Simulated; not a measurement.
# Ga4, r2SCAN: a self-consistent calculation at fixed positions

Program: an electronic-structure code (development build), plane waves with its own PAW datasets. The cell matches entry 8104301 of the Crystallography Open Database, at 0.987 times its volume per atom.

## Input

Lengths are in Å, energies in eV and positions fractional. Keys for the starting density, mixing and convergence are left out.

```yaml
crystal:
  lattice:
    - [2.248194, 3.805211, 0.0]
    - [2.248194, -3.805211, 0.0]
    - [0.0, 0.0, -4.490416]
  atoms:
    - { symbol: Ga, position: [0.1525, 0.8475, 0.9215] }
    - { symbol: Ga, position: [0.3475, 0.6525, 0.4215] }
    - { symbol: Ga, position: [0.8475, 0.1525, 0.0785] }
    - { symbol: Ga, position: [0.6525, 0.3475, 0.5785] }
kpoints:
  mp_grid: { grid: [5, 5, 4], shift: [0.0, 0.0, 0.5] }
magnetization:
  spin_polarized: false
scf:
  occupations: { method: fermi_dirac }
  lower_state_search: "off"
hamiltonian:
  pseudopotentials: { kind: paw }
  xc: r2scan
basis:
  ecutwfc: 500
```

## Result

- Free energy: -15160.9941 eV per cell, -3790.2485 eV per atom (its zero depends on the PAW datasets)
- Energy extrapolated to zero smearing: -15160.9773 eV per cell
- Valence electrons: 52
- k-points at the start of the run: 18
- Spin: not polarised

Electrons near each atom are the smooth valence density's integral over a sphere (radii in Å: Ga 1.40). The spheres may overlap, only waves up to 11 Å⁻¹ are summed, and the values aren't ionic charges.

| Atom | Electrons |
|---|---|
| Ga 1 | 12.07 |
| Ga 2 | 12.07 |
| Ga 3 | 12.07 |
| Ga 4 | 12.07 |

Long-wave Fourier components of the smooth valence density, as its integral over the cell times exp(-iG·r), in electrons:

| h k l | d, Å | Re | Im |
|---|---|---|---|
| 1 -1 0 | 3.805 | -13.7 | 0.00 |
| 0 1 1 | 2.932 | 18.2 | 0.00 |
| 0 1 -1 | 2.932 | 18.2 | 0.00 |
| 1 0 1 | 2.932 | 18.2 | 0.00 |
| 1 0 -1 | 2.932 | 18.2 | 0.00 |
| 1 -1 1 | 2.903 | 15.9 | 0.00 |
| 1 -1 -1 | 2.903 | -15.9 | 0.00 |
| 1 1 0 | 2.248 | 30.3 | 0.00 |
| 0 0 2 | 2.245 | 16.7 | 0.00 |
| 1 -2 1 | 1.982 | -23.2 | 0.00 |
| 1 -2 -1 | 1.982 | -23.2 | 0.00 |
| 2 -1 1 | 1.982 | -23.2 | 0.00 |
| 2 -1 -1 | 1.982 | -23.2 | 0.00 |
| 0 1 2 | 1.942 | -18.4 | 0.00 |

This state isn't known to be the ground state.
